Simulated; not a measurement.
# Y2C4, LDA: a self-consistent calculation at fixed positions

Program: an electronic-structure code (development build), plane waves with its own PAW datasets. The cell is strained, with displaced atoms. It was generated, and needn't be a real material.

## Input

Lengths are in Å, energies in eV and positions fractional. Keys for the starting density, mixing and convergence are left out.

```yaml
crystal:
  lattice:
    - [-1.7896, 1.764769, 3.089295]
    - [3.629967, 0.072314, -0.012803]
    - [1.934228, 5.49596, -3.12318]
  atoms:
    - { symbol: "Y", position: [0.985734, 0.995432, 0.004741] }
    - { symbol: "Y", position: [0.495067, 0.992098, 0.505559] }
    - { symbol: C, position: [0.095199, 0.388201, 0.303775] }
    - { symbol: C, position: [0.586285, 0.406407, 0.799358] }
    - { symbol: C, position: [0.403744, 0.601229, 0.191216] }
    - { symbol: C, position: [0.911362, 0.600135, 0.693807] }
kpoints:
  mp_grid: { grid: [5, 6, 3], shift: [0.5, 0.0, 0.5] }
magnetization:
  spin_polarized: false
scf:
  occupations: { method: fermi_dirac, width: 0.091 }
  lower_state_search: "off"
hamiltonian:
  pseudopotentials: { kind: paw }
  xc: lda
basis:
  ecutwfc: 420
```

## Result

- Free energy: -8464.2282 eV per cell, -1410.7047 eV per atom (its zero depends on the PAW datasets)
- Energy extrapolated to zero smearing: -8464.2055 eV per cell
- Valence electrons: 38
- k-points at the start of the run: 46
- Spin: not polarised

Electrons near each atom are the smooth valence density's integral over a sphere (radii in Å: Y 1.40, C 1.06). The spheres may overlap, only waves up to 11 Å⁻¹ are summed, and the values aren't ionic charges.

| Atom | Electrons |
|---|---|
| Y 1 | 8.98 |
| Y 2 | 8.99 |
| C 3 | 4.21 |
| C 4 | 4.15 |
| C 5 | 4.22 |
| C 6 | 4.15 |

Long-wave Fourier components of the smooth valence density, as its integral over the cell times exp(-iG·r), in electrons:

| h k l | d, Å | Re | Im |
|---|---|---|---|
| 0 0 1 | 6.283 | -0.04 | 0.10 |
| 1 0 0 | 3.570 | -0.04 | 0.12 |
| 0 1 1 | 3.178 | -0.24 | -0.15 |
| 0 0 2 | 3.142 | 3.45 | -1.01 |
| 1 -1 -1 | 3.138 | 3.54 | 0.75 |
| 0 1 0 | 3.120 | 3.14 | 0.39 |
| 1 0 1 | 3.117 | 3.21 | 0.12 |
| 1 -1 0 | 3.094 | 0.26 | 0.65 |
| 1 0 -1 | 3.091 | 12.6 | 0.98 |
| 0 1 2 | 2.618 | 17.1 | 0.13 |
| 1 -1 -2 | 2.588 | -0.13 | 0.06 |
| 0 1 -1 | 2.522 | 0.14 | 0.15 |
| 1 -1 1 | 2.516 | 16.0 | 0.04 |
| 1 0 2 | 2.370 | 0.05 | 0.39 |

This state isn't known to be the ground state.
